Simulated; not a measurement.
# Fe2K2S4, r2SCAN +U: a self-consistent calculation at fixed positions

Program: an electronic-structure code (development build), plane waves with its own PAW datasets. The cell matches entry 1008340 of the Crystallography Open Database, at 0.968 times its volume per atom.

## Input

Lengths are in Å, energies in eV and positions fractional. Keys for the starting density, mixing and convergence are left out.

```yaml
crystal:
  lattice:
    - [3.4761138, 5.54011819, 0.0]
    - [3.4761138, -5.54011819, 0.0]
    - [2.10822246, 0.0, -4.89523676]
  atoms:
    - { symbol: Fe, position: [0.999, 0.001, 0.75] }
    - { symbol: Fe, position: [0.001, 0.999, 0.25] }
    - { symbol: K, position: [0.35, 0.65, 0.75] }
    - { symbol: K, position: [0.65, 0.35, 0.25] }
    - { symbol: S, position: [0.313, 0.083, 0.878] }
    - { symbol: S, position: [0.917, 0.687, 0.622] }
    - { symbol: S, position: [0.687, 0.917, 0.122] }
    - { symbol: S, position: [0.083, 0.313, 0.378] }
kpoints:
  mp_grid: { grid: [3, 3, 4], shift: [0.0, 0.0, 0.0] }
magnetization:
  spin_polarized: true
scf:
  occupations: { method: fermi_dirac, width: 0.07 }
hamiltonian:
  pseudopotentials: { kind: paw }
  xc: r2scan
  hubbard:
    projectors: all-electron-ortho-atomic
    sites: [{ species: Fe, l: d, u_eff: 3.32 }]
basis:
  ecutwfc: 500
```

## Result

- Free energy: -15684.5813 eV per cell, -1960.5727 eV per atom (its zero depends on the PAW datasets)
- Energy extrapolated to zero smearing: -15684.5813 eV per cell
- Valence electrons: 74
- k-points at the start of the run: 19 (the crystal's symmetry wasn't imposed)
- Spin: collinear
- Total spin moment of the cell: about 0.0 μB

Electrons near each atom are the smooth valence density's integral over a sphere (radii in Å: Fe 1.40, K 1.40, S 1.32). The spheres may overlap, only waves up to 11 Å⁻¹ are summed, and the values aren't ionic charges. The spin moments are the program's own, from other spheres that don't overlap.

| Atom | Electrons | Spin moment, μB |
|---|---|---|
| Fe 1 | 15.81 | 3.50 |
| Fe 2 | 15.81 | -3.50 |
| K 3 | 7.84 | 0.00 |
| K 4 | 7.84 | 0.00 |
| S 5 | 5.46 | 0.03 |
| S 6 | 5.46 | 0.03 |
| S 7 | 5.46 | -0.03 |
| S 8 | 5.46 | -0.03 |

Long-wave Fourier components of the smooth valence density, as its integral over the cell times exp(-iG·r), in electrons:

| h k l | d, Å | Re | Im |
|---|---|---|---|
| 1 -1 0 | 5.540 | 26.2 | 0.00 |
| 0 1 0 | 5.532 | 24.3 | 0.00 |
| 1 0 0 | 5.532 | 24.3 | 0.00 |
| 0 1 1 | 4.513 | -5.35 | 0.00 |
| 1 0 1 | 4.513 | 5.35 | 0.00 |
| 1 -1 1 | 3.668 | -1.72 | 0.00 |
| 1 -1 -1 | 3.668 | 1.72 | 0.00 |
| 1 -2 0 | 3.197 | 31.1 | 0.00 |
| 2 -1 0 | 3.197 | 31.1 | 0.00 |
| 1 1 0 | 3.193 | 24.7 | 0.00 |
| 0 1 -1 | 3.167 | 15.4 | 0.00 |
| 1 0 -1 | 3.167 | -15.4 | 0.00 |
| 1 -2 -1 | 2.958 | 1.25 | 0.00 |
| 2 -1 1 | 2.958 | -1.25 | 0.00 |

This state isn't known to be the ground state.
